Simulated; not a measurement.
# Zn2W2O8, PBEsol: a self-consistent calculation at fixed positions

Program: an electronic-structure code (development build), plane waves with its own PAW datasets. The cell is disordered. It was generated, and needn't be a real material.

## Input

Lengths are in Å, energies in eV and positions fractional. Keys for the starting density, mixing and convergence are left out.

```yaml
crystal:
  lattice:
    - [5.273415, 1.728177, 0.161303]
    - [-0.027797, 5.196284, -0.485379]
    - [0.721412, 0.270581, 5.292684]
  atoms:
    - { symbol: Zn, position: [0.225213, 0.83584, 0.916213] }
    - { symbol: Zn, position: [0.54189, 0.108538, 0.762868] }
    - { symbol: W, position: [0.501594, 0.453239, 0.225199] }
    - { symbol: W, position: [0.187495, 0.064707, 0.43317] }
    - { symbol: O, position: [0.006297, 0.694196, 0.329075] }
    - { symbol: O, position: [0.934864, 0.802577, 0.683501] }
    - { symbol: O, position: [0.594397, 0.515619, 0.741366] }
    - { symbol: O, position: [0.998577, 0.455868, 0.774549] }
    - { symbol: O, position: [0.675829, 0.730861, 0.496171] }
    - { symbol: O, position: [0.160007, 0.28698, 0.025301] }
    - { symbol: O, position: [0.85153, 0.008729, 0.193712] }
    - { symbol: O, position: [0.879759, 0.181043, 0.892004] }
kpoints:
  mp_grid: { grid: [4, 4, 4], shift: [0.0, 0.0, 0.5] }
magnetization:
  spin_polarized: false
scf:
  occupations: { method: gaussian, width: 0.0152 }
  lower_state_search: "off"
hamiltonian:
  pseudopotentials: { kind: paw }
  xc: pbesol
basis:
  ecutwfc: 420
```

## Result

- Free energy: -31528.8906 eV per cell, -2627.4075 eV per atom (its zero depends on the PAW datasets)
- Energy extrapolated to zero smearing: -31528.8901 eV per cell
- Valence electrons: 100
- k-points at the start of the run: 32
- Spin: not polarised

Electrons near each atom are the smooth valence density's integral over a sphere (radii in Å: Zn 1.40, W 1.40, O 0.95). The spheres may overlap, only waves up to 11 Å⁻¹ are summed, and the values aren't ionic charges.

| Atom | Electrons |
|---|---|
| Zn 1 | 11.27 |
| Zn 2 | 11.21 |
| W 3 | 11.71 |
| W 4 | 11.77 |
| O 5 | 5.31 |
| O 6 | 5.39 |
| O 7 | 5.37 |
| O 8 | 5.30 |
| O 9 | 5.33 |
| O 10 | 5.37 |
| O 11 | 5.37 |
| O 12 | 5.40 |

Long-wave Fourier components of the smooth valence density, as its integral over the cell times exp(-iG·r), in electrons:

| h k l | d, Å | Re | Im |
|---|---|---|---|
| 0 0 1 | 5.241 | 3.39 | 8.56 |
| 1 0 0 | 5.191 | 3.57 | -4.36 |
| 0 1 0 | 4.950 | 7.96 | -0.83 |
| 1 1 0 | 4.325 | 8.55 | 0.02 |
| 1 0 1 | 4.110 | -3.71 | -6.37 |
| 0 1 -1 | 3.795 | -2.03 | -13.0 |
| 1 1 1 | 3.465 | 13.4 | -5.47 |
| 0 1 1 | 3.430 | -0.74 | -3.05 |
| 1 0 -1 | 3.374 | 6.06 | -4.13 |
| 1 1 -1 | 3.221 | 10.1 | 9.53 |
| 1 -1 0 | 3.125 | 7.40 | -12.1 |
| 1 -1 1 | 2.927 | -8.24 | -10.5 |
| 2 1 0 | 2.670 | -15.5 | -3.20 |
| 0 0 2 | 2.621 | -12.6 | 11.9 |

This state isn't known to be the ground state.
